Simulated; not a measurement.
# FHo, HSE06: a self-consistent calculation at fixed positions

Program: an electronic-structure code (development build), plane waves with its own PAW datasets. The cell is a known structure type with other elements put in, at an estimated volume. It was generated, and needn't be a real material.

## Input

Lengths are in Å, energies in eV and positions fractional. Keys for the starting density, mixing and convergence are left out.

```yaml
crystal:
  lattice:
    - [3.372581, 0.0, 0.0]
    - [0.0, 3.372581, 0.0]
    - [0.0, 0.0, 3.372581]
  atoms:
    - { symbol: F, position: [0.0, 0.0, 0.0] }
    - { symbol: Ho, position: [0.5, 0.5, 0.5] }
kpoints:
  mp_grid: { grid: [3, 3, 3], shift: [0, 0, 0] }
magnetization:
  spin_polarized: false
scf:
  occupations: { method: fermi_dirac }
hamiltonian:
  pseudopotentials: { kind: paw }
  xc: hse06
basis:
  ecutwfc: 420
```

## Result

The hybrid ran on the mesh above. Its free energy and density were then corrected to a 5×5×5 mesh, by adding the change that a PBE run showed between the two meshes.

- Free energy: -12123.2589 eV per cell, -6061.6295 eV per atom (its zero depends on the PAW datasets)
- Valence electrons: 28
- Spin: not polarised

Electrons near each atom are the smooth valence density's integral over a sphere (radii in Å: F 0.96, Ho 1.40). The spheres may overlap, only waves up to 11 Å⁻¹ are summed, and the values aren't ionic charges.

| Atom | Electrons |
|---|---|
| F 1 | 6.67 |
| Ho 2 | 18.88 |

Long-wave Fourier components of the smooth valence density, as its integral over the cell times exp(-iG·r), in electrons:

| h k l | d, Å | Re | Im |
|---|---|---|---|
| 0 0 1 | 3.373 | -8.80 | 0.00 |
| 0 1 0 | 3.373 | -8.80 | 0.00 |
| 1 0 0 | 3.373 | -8.80 | 0.00 |
| 0 1 1 | 2.385 | 16.1 | 0.00 |
| 0 1 -1 | 2.385 | 16.1 | 0.00 |
| 1 0 1 | 2.385 | 16.1 | 0.00 |
| 1 0 -1 | 2.385 | 16.1 | 0.00 |
| 1 1 0 | 2.385 | 16.1 | 0.00 |
| 1 -1 0 | 2.385 | 16.1 | 0.00 |
| 1 1 1 | 1.947 | -5.25 | 0.00 |
| 1 1 -1 | 1.947 | -5.22 | 0.00 |
| 1 -1 1 | 1.947 | -5.25 | 0.00 |
| 1 -1 -1 | 1.947 | -5.24 | 0.00 |
| 0 0 2 | 1.686 | 10.8 | 0.00 |

A later search on this cell and these settings reached a lower state, so the state above isn't the ground state.
